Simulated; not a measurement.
# K2F6RhEu, PBE: a self-consistent calculation at fixed positions

Program: an electronic-structure code (development build), plane waves with its own PAW datasets. The cell is a known structure type with other elements put in, then strained and with its atoms displaced. It was generated, and needn't be a real material.

## Input

Lengths are in Å, energies in eV and positions fractional. Keys for the starting density, mixing and convergence are left out.

```yaml
crystal:
  lattice:
    - [-0.020973, 4.272802, 4.217655]
    - [4.279141, -0.012179, 4.208861]
    - [4.249026, 4.233892, 0.017936]
  atoms:
    - { symbol: K, position: [0.257259, 0.256722, 0.253559] }
    - { symbol: K, position: [0.744816, 0.748561, 0.76141] }
    - { symbol: F, position: [0.758285, 0.24368, 0.239208] }
    - { symbol: F, position: [0.223791, 0.772662, 0.252173] }
    - { symbol: F, position: [0.247275, 0.756455, 0.768473] }
    - { symbol: F, position: [0.766477, 0.245835, 0.73971] }
    - { symbol: F, position: [0.234586, 0.223459, 0.787234] }
    - { symbol: F, position: [0.733191, 0.76564, 0.260405] }
    - { symbol: Rh, position: [0.016979, 0.989435, 0.978646] }
    - { symbol: Eu, position: [0.488651, 0.500465, 0.519908] }
kpoints:
  mp_grid: { grid: [4, 4, 4], shift: [0.0, 0.5, 0.0] }
magnetization:
  spin_polarized: false
scf:
  occupations: { method: fermi_dirac }
  lower_state_search: "off"
hamiltonian:
  pseudopotentials: { kind: paw }
  xc: pbe
basis:
  ecutwfc: 420
```

## Result

- Free energy: -23095.2807 eV per cell, -2309.5281 eV per atom (its zero depends on the PAW datasets)
- Energy extrapolated to zero smearing: -23094.8193 eV per cell
- Valence electrons: 94
- k-points at the start of the run: 32
- Spin: not polarised

Electrons near each atom are the smooth valence density's integral over a sphere (radii in Å: K 1.40, F 0.96, Rh 1.40, Eu 1.40). The spheres may overlap, only waves up to 11 Å⁻¹ are summed, and the values aren't ionic charges.

| Atom | Electrons |
|---|---|
| K 1 | 7.81 |
| K 2 | 7.81 |
| F 3 | 6.71 |
| F 4 | 6.74 |
| F 5 | 6.81 |
| F 6 | 6.76 |
| F 7 | 6.79 |
| F 8 | 6.74 |
| Rh 9 | 16.73 |
| Eu 10 | 15.17 |

Long-wave Fourier components of the smooth valence density, as its integral over the cell times exp(-iG·r), in electrons:

| h k l | d, Å | Re | Im |
|---|---|---|---|
| 1 0 0 | 4.929 | 2.34 | -2.34 |
| 0 1 0 | 4.915 | 3.75 | 0.96 |
| 1 1 1 | 4.897 | 3.28 | 1.93 |
| 0 0 1 | 4.869 | 2.87 | 3.21 |
| 0 1 1 | 4.274 | 25.0 | 0.33 |
| 1 0 1 | 4.259 | 25.4 | -1.43 |
| 1 1 0 | 4.204 | 25.5 | -1.62 |
| 1 -1 0 | 3.035 | 19.8 | -1.05 |
| 2 1 1 | 3.002 | 19.7 | -2.64 |
| 1 2 1 | 3.001 | 19.6 | -0.12 |
| 1 1 2 | 2.999 | 19.1 | -1.85 |
| 1 0 -1 | 2.994 | 19.3 | -2.97 |
| 0 1 -1 | 2.983 | 19.8 | -0.01 |
| 0 2 1 | 2.581 | 3.05 | 3.32 |

This state isn't known to be the ground state.
